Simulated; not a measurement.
# O8Au4Sr4, PBE: a self-consistent calculation at fixed positions

Program: an electronic-structure code (development build), plane waves with its own PAW datasets. The cell is a known structure type with other elements put in, then strained and with its atoms displaced. It was generated, and needn't be a real material.

## Input

Lengths are in Å, energies in eV and positions fractional. Keys for the starting density, mixing and convergence are left out.

```yaml
crystal:
  lattice:
    - [3.339517, 0.077126, -0.022541]
    - [0.134452, 5.880619, -0.228613]
    - [-0.076506, -0.445091, 11.855126]
  atoms:
    - { symbol: O, position: [0.255284, 0.231772, 0.454026] }
    - { symbol: O, position: [0.736974, 0.265018, 0.960477] }
    - { symbol: O, position: [0.795613, 0.750276, 0.541463] }
    - { symbol: O, position: [0.195493, 0.731041, 0.031576] }
    - { symbol: Au, position: [0.255556, 0.792164, 0.62591] }
    - { symbol: Au, position: [0.748722, 0.711046, 0.137851] }
    - { symbol: Au, position: [0.78583, 0.209017, 0.37682] }
    - { symbol: Au, position: [0.303387, 0.350415, 0.876996] }
    - { symbol: O, position: [0.26018, 0.047363, 0.745112] }
    - { symbol: O, position: [0.79684, 0.458778, 0.27491] }
    - { symbol: O, position: [0.766468, 0.964097, 0.249233] }
    - { symbol: O, position: [0.267842, 0.540968, 0.740345] }
    - { symbol: Sr, position: [0.236393, 0.182611, 0.125338] }
    - { symbol: Sr, position: [0.816633, 0.304668, 0.629707] }
    - { symbol: Sr, position: [0.721069, 0.786612, 0.868265] }
    - { symbol: Sr, position: [0.225163, 0.693485, 0.375515] }
kpoints:
  mp_grid: { grid: [5, 3, 2], shift: [0.5, 0.5, 0.0] }
magnetization:
  spin_polarized: false
scf:
  occupations: { method: fermi_dirac }
  lower_state_search: "off"
hamiltonian:
  pseudopotentials: { kind: paw }
  xc: pbe
basis:
  ecutwfc: 420
```

## Result

- Free energy: -71305.7751 eV per cell, -4456.6109 eV per atom (its zero depends on the PAW datasets)
- Energy extrapolated to zero smearing: -71305.6372 eV per cell
- Valence electrons: 164
- k-points at the start of the run: 16
- Spin: not polarised

Electrons near each atom are the smooth valence density's integral over a sphere (radii in Å: O 0.95, Au 1.40, Sr 1.40). The spheres may overlap, only waves up to 11 Å⁻¹ are summed, and the values aren't ionic charges.

| Atom | Electrons |
|---|---|
| O 1 | 5.80 |
| O 2 | 5.73 |
| O 3 | 5.76 |
| O 4 | 5.63 |
| Au 5 | 18.56 |
| Au 6 | 18.25 |
| Au 7 | 18.73 |
| Au 8 | 18.38 |
| O 9 | 5.64 |
| O 10 | 5.69 |
| O 11 | 5.76 |
| O 12 | 5.73 |
| Sr 13 | 8.07 |
| Sr 14 | 8.15 |
| Sr 15 | 8.12 |
| Sr 16 | 8.20 |

Long-wave Fourier components of the smooth valence density, as its integral over the cell times exp(-iG·r), in electrons:

| h k l | d, Å | Re | Im |
|---|---|---|---|
| 0 0 1 | 11.828 | -2.38 | -0.26 |
| 0 0 2 | 5.914 | -5.64 | 1.63 |
| 0 1 0 | 5.863 | -6.21 | 2.80 |
| 0 1 -1 | 5.420 | -7.68 | 5.89 |
| 0 1 1 | 5.102 | -10.4 | -3.48 |
| 0 1 -2 | 4.331 | -40.8 | 5.12 |
| 0 1 2 | 4.014 | 39.2 | -9.65 |
| 0 0 3 | 3.943 | 2.48 | 1.41 |
| 0 1 -3 | 3.393 | 8.10 | 0.01 |
| 1 0 0 | 3.337 | 4.02 | -0.17 |
| 1 0 -1 | 3.220 | -41.7 | 7.74 |
| 1 0 1 | 3.203 | 27.5 | -7.71 |
| 0 1 3 | 3.163 | -1.21 | -8.64 |
| 1 1 0 | 2.958 | 2.79 | 3.39 |

This state isn't known to be the ground state.
